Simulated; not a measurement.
# Ir3Zr, PBE: a self-consistent calculation at fixed positions

Program: an electronic-structure code (development build), plane waves with its own PAW datasets. The cell is a known structure type with other elements put in, then strained and with its atoms displaced. It was generated, and needn't be a real material.

## Input

Lengths are in Å, energies in eV and positions fractional. Keys for the starting density, mixing and convergence are left out.

```yaml
crystal:
  lattice:
    - [3.905015, 0.046575, -0.04965]
    - [0.046575, 3.898534, 0.036386]
    - [-0.04965, 0.036386, 3.976835]
  atoms:
    - { symbol: Ir, position: [0.005674, 0.52872, 0.530844] }
    - { symbol: Ir, position: [0.559396, 0.038574, 0.458273] }
    - { symbol: Ir, position: [0.51706, 0.532435, 0.059156] }
    - { symbol: Zr, position: [0.00693, 0.000789, 0.992139] }
kpoints:
  mp_grid: { grid: [5, 5, 5], shift: [0.0, 0.5, 0.0] }
magnetization:
  spin_polarized: false
scf:
  occupations: { method: fermi_dirac }
  lower_state_search: "off"
hamiltonian:
  pseudopotentials: { kind: paw }
  xc: pbe
basis:
  ecutwfc: 420
```

## Result

- Free energy: -39991.4933 eV per cell, -9997.8733 eV per atom (its zero depends on the PAW datasets)
- Energy extrapolated to zero smearing: -39991.4466 eV per cell
- Valence electrons: 63
- k-points at the start of the run: 63
- Spin: not polarised

Electrons near each atom are the smooth valence density's integral over a sphere (radii in Å: Ir 1.40, Zr 1.40). The spheres may overlap, only waves up to 11 Å⁻¹ are summed, and the values aren't ionic charges.

| Atom | Electrons |
|---|---|
| Ir 1 | 16.25 |
| Ir 2 | 16.35 |
| Ir 3 | 16.32 |
| Zr 4 | 10.56 |

Long-wave Fourier components of the smooth valence density, as its integral over the cell times exp(-iG·r), in electrons:

| h k l | d, Å | Re | Im |
|---|---|---|---|
| 0 0 1 | 3.975 | -4.74 | -4.93 |
| 1 0 0 | 3.903 | -3.59 | 5.03 |
| 0 1 0 | 3.897 | -4.43 | 1.73 |
| 1 0 -1 | 2.821 | -5.23 | -9.99 |
| 0 1 1 | 2.810 | -2.96 | 1.71 |
| 1 1 0 | 2.792 | -2.32 | 4.27 |
| 0 1 -1 | 2.757 | -2.50 | 2.76 |
| 1 0 1 | 2.750 | -2.54 | 5.30 |
| 1 -1 0 | 2.725 | -3.59 | 0.55 |
| 1 1 -1 | 2.290 | 22.7 | -5.58 |
| 1 -1 -1 | 2.281 | 23.4 | 2.47 |
| 1 1 1 | 2.280 | 22.5 | -9.69 |
| 1 -1 1 | 2.216 | 23.7 | -1.23 |
| 0 0 2 | 1.988 | 17.1 | -2.85 |

This state isn't known to be the ground state.
